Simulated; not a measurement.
# Nd2As2Mn2F2, r2SCAN: a self-consistent calculation at fixed positions

Program: an electronic-structure code (development build), plane waves with its own PAW datasets. The cell is a known structure type with other elements put in, at an estimated volume. It was generated, and needn't be a real material.

## Input

Lengths are in Å, energies in eV and positions fractional. Keys for the starting density, mixing and convergence are left out.

```yaml
crystal:
  lattice:
    - [4.038387, 0.0, 0.0]
    - [0.0, 4.038387, 0.0]
    - [0.0, 0.0, 8.898939]
  atoms:
    - { symbol: Nd, position: [0.5, 0.0, 0.34531] }
    - { symbol: Nd, position: [0.0, 0.5, 0.65469] }
    - { symbol: As, position: [0.0, 0.5, 0.1684] }
    - { symbol: As, position: [0.5, 0.0, 0.8316] }
    - { symbol: Mn, position: [0.0, 0.0, 0.0] }
    - { symbol: Mn, position: [0.5, 0.5, 0.0] }
    - { symbol: F, position: [0.5, 0.5, 0.5] }
    - { symbol: F, position: [0.0, 0.0, 0.5] }
kpoints:
  mp_grid: { grid: [5, 5, 2], shift: [0.5, 0.5, 0.5] }
magnetization:
  spin_polarized: false
scf:
  occupations: { method: fermi_dirac }
  lower_state_search: standard
hamiltonian:
  pseudopotentials: { kind: paw }
  xc: r2scan
basis:
  ecutwfc: 500
```

## Result

- Free energy: -33849.1397 eV per cell, -4231.1425 eV per atom (its zero depends on the PAW datasets)
- Energy extrapolated to zero smearing: -33848.6708 eV per cell
- Valence electrons: 102
- k-points at the start of the run: 25 (the crystal's symmetry wasn't imposed)
- Spin: not polarised

Electrons near each atom are the smooth valence density's integral over a sphere (radii in Å: Nd 1.40, As 1.40, Mn 1.40, F 0.96). The spheres may overlap, only waves up to 11 Å⁻¹ are summed, and the values aren't ionic charges.

| Atom | Electrons |
|---|---|
| Nd 1 | 11.51 |
| Nd 2 | 11.51 |
| As 3 | 14.28 |
| As 4 | 14.28 |
| Mn 5 | 14.46 |
| Mn 6 | 14.46 |
| F 7 | 6.78 |
| F 8 | 6.78 |

Long-wave Fourier components of the smooth valence density, as its integral over the cell times exp(-iG·r), in electrons:

| h k l | d, Å | Re | Im |
|---|---|---|---|
| 0 0 1 | 8.899 | 15.0 | 0.00 |
| 0 0 2 | 4.449 | 17.7 | 0.00 |
| 0 1 1 | 3.677 | 0.00 | 6.32 |
| 0 1 -1 | 3.677 | 0.00 | -6.32 |
| 1 0 1 | 3.677 | 0.00 | -6.32 |
| 1 0 -1 | 3.677 | 0.00 | 6.32 |
| 0 1 2 | 2.990 | 0.00 | 29.3 |
| 0 1 -2 | 2.990 | 0.00 | -29.3 |
| 1 0 2 | 2.990 | 0.00 | -29.3 |
| 1 0 -2 | 2.990 | 0.00 | 29.3 |
| 0 0 3 | 2.966 | 2.46 | 0.00 |
| 1 1 0 | 2.856 | -1.11 | 0.00 |
| 1 -1 0 | 2.856 | -1.13 | 0.00 |
| 1 1 1 | 2.719 | 6.45 | 0.00 |

This state isn't known to be the ground state.
